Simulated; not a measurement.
# O8Ga2P2, PBE: a self-consistent calculation at fixed positions

Program: an electronic-structure code (development build), plane waves with its own PAW datasets. The cell is a slab in vacuum. It was generated, and needn't be a real material.

## Input

Lengths are in Å, energies in eV and positions fractional. Keys for the starting density, mixing and convergence are left out.

```yaml
crystal:
  lattice:
    - [7.126652, 0.0, 0.0]
    - [0.104046, -6.933244, 0.0]
    - [0.0, 0.0, 11.909395]
  atoms:
    - { symbol: O, position: [0.455445, 0.812237, 0.129808] }
    - { symbol: O, position: [0.053209, 0.311014, 0.159136] }
    - { symbol: O, position: [0.456789, 0.189867, 0.162256] }
    - { symbol: O, position: [0.047826, 0.699063, 0.131944] }
    - { symbol: O, position: [0.693619, 0.021385, 0.047812] }
    - { symbol: O, position: [0.812991, 0.54341, 0.247442] }
    - { symbol: O, position: [0.692769, 0.96809, 0.244397] }
    - { symbol: O, position: [0.807106, 0.472716, 0.048823] }
    - { symbol: Ga, position: [0.252629, 0.740487, 0.039053] }
    - { symbol: Ga, position: [0.257123, 0.244737, 0.259444] }
    - { symbol: P, position: [0.566287, 0.002038, 0.14685] }
    - { symbol: P, position: [0.935776, 0.499723, 0.144642] }
kpoints:
  mp_grid: { grid: [3, 3, 1], shift: [0.0, 0.0, 0.0] }
magnetization:
  spin_polarized: false
scf:
  occupations: { method: cold, width: 0.0658 }
  lower_state_search: "off"
hamiltonian:
  pseudopotentials: { kind: paw }
  xc: pbe
basis:
  ecutwfc: 420
```

## Result

- Free energy: -13610.2768 eV per cell, -1134.1897 eV per atom (its zero depends on the PAW datasets)
- Energy extrapolated to zero smearing: -13610.2794 eV per cell
- Valence electrons: 84
- k-points at the start of the run: 5
- Spin: not polarised

Electrons near each atom are the smooth valence density's integral over a sphere (radii in Å: O 0.95, Ga 1.40, P 1.39). The spheres may overlap, only waves up to 11 Å⁻¹ are summed, and the values aren't ionic charges.

| Atom | Electrons |
|---|---|
| O 1 | 5.83 |
| O 2 | 5.82 |
| O 3 | 5.88 |
| O 4 | 5.77 |
| O 5 | 5.76 |
| O 6 | 5.70 |
| O 7 | 5.77 |
| O 8 | 5.79 |
| Ga 9 | 12.19 |
| Ga 10 | 12.10 |
| P 11 | 10.28 |
| P 12 | 9.69 |

Long-wave Fourier components of the smooth valence density, as its integral over the cell times exp(-iG·r), in electrons:

| h k l | d, Å | Re | Im |
|---|---|---|---|
| 0 0 1 | 11.909 | 42.9 | -56.9 |
| 1 0 0 | 7.126 | -0.59 | -4.90 |
| 0 1 0 | 6.933 | 0.17 | 0.95 |
| 1 0 1 | 6.115 | -3.36 | -1.56 |
| 1 0 -1 | 6.115 | 3.04 | -2.49 |
| 0 1 1 | 5.992 | -7.87 | 11.0 |
| 0 1 -1 | 5.992 | 7.18 | 12.1 |
| 0 0 2 | 5.955 | -10.8 | -39.1 |
| 1 1 0 | 5.007 | -21.8 | 1.23 |
| 1 -1 0 | 4.932 | -19.9 | -0.05 |
| 1 1 1 | 4.616 | 2.33 | 25.8 |
| 1 1 -1 | 4.616 | 0.54 | -24.7 |
| 1 0 2 | 4.569 | -1.05 | 0.67 |
| 1 0 -2 | 4.569 | 1.66 | 0.48 |

This state isn't known to be the ground state.
